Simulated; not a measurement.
# LiCrO2, a composed functional: a self-consistent calculation at fixed positions

Program: an electronic-structure code (development build), plane waves with its own PAW datasets. The cell is a known structure type with other elements put in, at an estimated volume. It was generated, and needn't be a real material.

## Input

Lengths are in Å, energies in eV and positions fractional. Keys for the starting density, mixing and convergence are left out.

```yaml
crystal:
  lattice:
    - [1.361464, 2.358124, 0.0]
    - [-1.361464, 2.358124, 0.0]
    - [0.0, -1.572079, 4.60774]
  atoms:
    - { symbol: Li, position: [0.0, 0.0, 0.0], spin: 0.0 }
    - { symbol: Cr, position: [0.5, 0.5, 0.5], spin: 3.0 }
    - { symbol: O, position: [0.2375, 0.2375, 0.7125], spin: 0.0 }
    - { symbol: O, position: [0.7625, 0.7625, 0.2875], spin: 0.0 }
kpoints:
  mp_grid: { grid: [8, 8, 4], shift: [0, 0, 0] }
magnetization:
  spin_polarized: true
scf:
  occupations: { method: fermi_dirac }
hamiltonian:
  pseudopotentials: { kind: paw }
  xc:
    exchange: hjs_pbesol
    correlation: pbesol
    exx: { coeff: 0.258, omega: 0.24 }
basis:
  ecutwfc: 420
```

## Result

- Free energy: -4689.0532 eV per cell, -1172.2633 eV per atom (its zero depends on the PAW datasets)
- Energy extrapolated to zero smearing: -4689.0532 eV per cell
- Valence electrons: 29
- k-points at the start of the run: 78
- Spin: collinear
- Total spin moment of the cell: about 3.0 μB

Electrons near each atom are the smooth valence density's integral over a sphere (radii in Å: Li 1.40, Cr 1.40, O 0.95). The spheres may overlap, only waves up to 11 Å⁻¹ are summed, and the values aren't ionic charges. The spin moments are the program's own, from other spheres that don't overlap.

| Atom | Electrons | Spin moment, μB |
|---|---|---|
| Li 1 | 3.78 | 0.00 |
| Cr 2 | 15.76 | 2.28 |
| O 3 | 5.98 | 0.07 |
| O 4 | 5.98 | 0.07 |

Long-wave Fourier components of the smooth valence density, as its integral over the cell times exp(-iG·r), in electrons:

| h k l | d, Å | Re | Im |
|---|---|---|---|
| 0 0 1 | 4.608 | -11.6 | 0.00 |
| 0 1 0 | 2.325 | -5.50 | 0.00 |
| 1 0 0 | 2.325 | -5.50 | 0.00 |
| 1 1 -1 | 2.325 | -5.50 | 0.00 |
| 0 0 2 | 2.304 | 2.78 | 0.00 |
| 0 1 -1 | 2.232 | 2.05 | 0.00 |
| 1 0 -1 | 2.232 | 2.05 | 0.00 |
| 1 1 0 | 2.232 | 2.05 | 0.00 |
| 0 1 1 | 1.948 | 13.6 | 0.00 |
| 1 0 1 | 1.948 | 13.6 | 0.00 |
| 1 1 -2 | 1.948 | 13.6 | 0.00 |
| 0 1 -2 | 1.794 | -2.46 | 0.00 |
| 1 1 1 | 1.794 | -2.46 | 0.00 |
| 1 0 -2 | 1.794 | -2.46 | 0.00 |

This state isn't known to be the ground state.
